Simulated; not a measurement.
# TbInNi4, a composed functional: a self-consistent calculation at fixed positions

Program: an electronic-structure code (development build), plane waves with its own PAW datasets. The cell is a known structure type with other elements put in, at an estimated volume. It was generated, and needn't be a real material.

## Input

Lengths are in Å, energies in eV and positions fractional. Keys for the starting density, mixing and convergence are left out.

```yaml
crystal:
  lattice:
    - [0.0, 3.540026, 3.540026]
    - [3.540026, 0.0, 3.540026]
    - [3.540026, 3.540026, 0.0]
  atoms:
    - { symbol: Tb, position: [0.75, 0.75, 0.75] }
    - { symbol: In, position: [0.0, 0.0, 0.0] }
    - { symbol: Ni, position: [0.37437, 0.37437, 0.37437] }
    - { symbol: Ni, position: [0.87689, 0.37437, 0.37437] }
    - { symbol: Ni, position: [0.37437, 0.37437, 0.87689] }
    - { symbol: Ni, position: [0.37437, 0.87689, 0.37437] }
kpoints:
  mp_grid: { grid: [3, 3, 3], shift: [0, 0, 0] }
magnetization:
  spin_polarized: false
scf:
  occupations: { method: fermi_dirac }
hamiltonian:
  pseudopotentials: { kind: paw }
  xc:
    exchange: pbe
    correlation: pbe
    exx: { coeff: 0.35, omega: 0.243 }
basis:
  ecutwfc: 420
```

## Result

The hybrid ran on the mesh above. Its free energy and density were then corrected to a 5×5×5 mesh, by adding the change that a PBE run showed between the two meshes.

- Free energy: -38891.5693 eV per cell, -6481.9282 eV per atom (its zero depends on the PAW datasets)
- Valence electrons: 104
- Spin: not polarised

Electrons near each atom are the smooth valence density's integral over a sphere (radii in Å: Tb 1.40, In 1.40, Ni 1.38). The spheres may overlap, only waves up to 11 Å⁻¹ are summed, and the values aren't ionic charges.

| Atom | Electrons |
|---|---|
| Tb 1 | 16.67 |
| In 2 | 11.41 |
| Ni 3 | 17.81 |
| Ni 4 | 17.81 |
| Ni 5 | 17.81 |
| Ni 6 | 17.81 |

Long-wave Fourier components of the smooth valence density, as its integral over the cell times exp(-iG·r), in electrons:

| h k l | d, Å | Re | Im |
|---|---|---|---|
| 0 1 0 | 4.088 | -12.2 | -8.05 |
| 1 0 0 | 4.088 | -12.2 | -8.05 |
| 0 0 1 | 4.088 | -12.2 | -8.05 |
| 1 1 1 | 4.088 | -12.2 | 8.05 |
| 1 1 0 | 3.540 | -4.73 | 0.00 |
| 0 1 1 | 3.540 | -4.73 | 0.00 |
| 1 0 1 | 3.540 | -4.73 | 0.00 |
| 1 -1 0 | 2.503 | 16.1 | 0.00 |
| 0 1 -1 | 2.503 | 16.1 | 0.00 |
| 1 0 -1 | 2.503 | 16.1 | 0.00 |
| 1 2 1 | 2.503 | 16.1 | 0.00 |
| 2 1 1 | 2.503 | 16.1 | 0.00 |
| 1 1 2 | 2.503 | 16.1 | 0.00 |
| 1 -1 1 | 2.135 | 21.0 | 23.9 |

A later search on this cell and these settings reached a lower state, so the state above isn't the ground state.
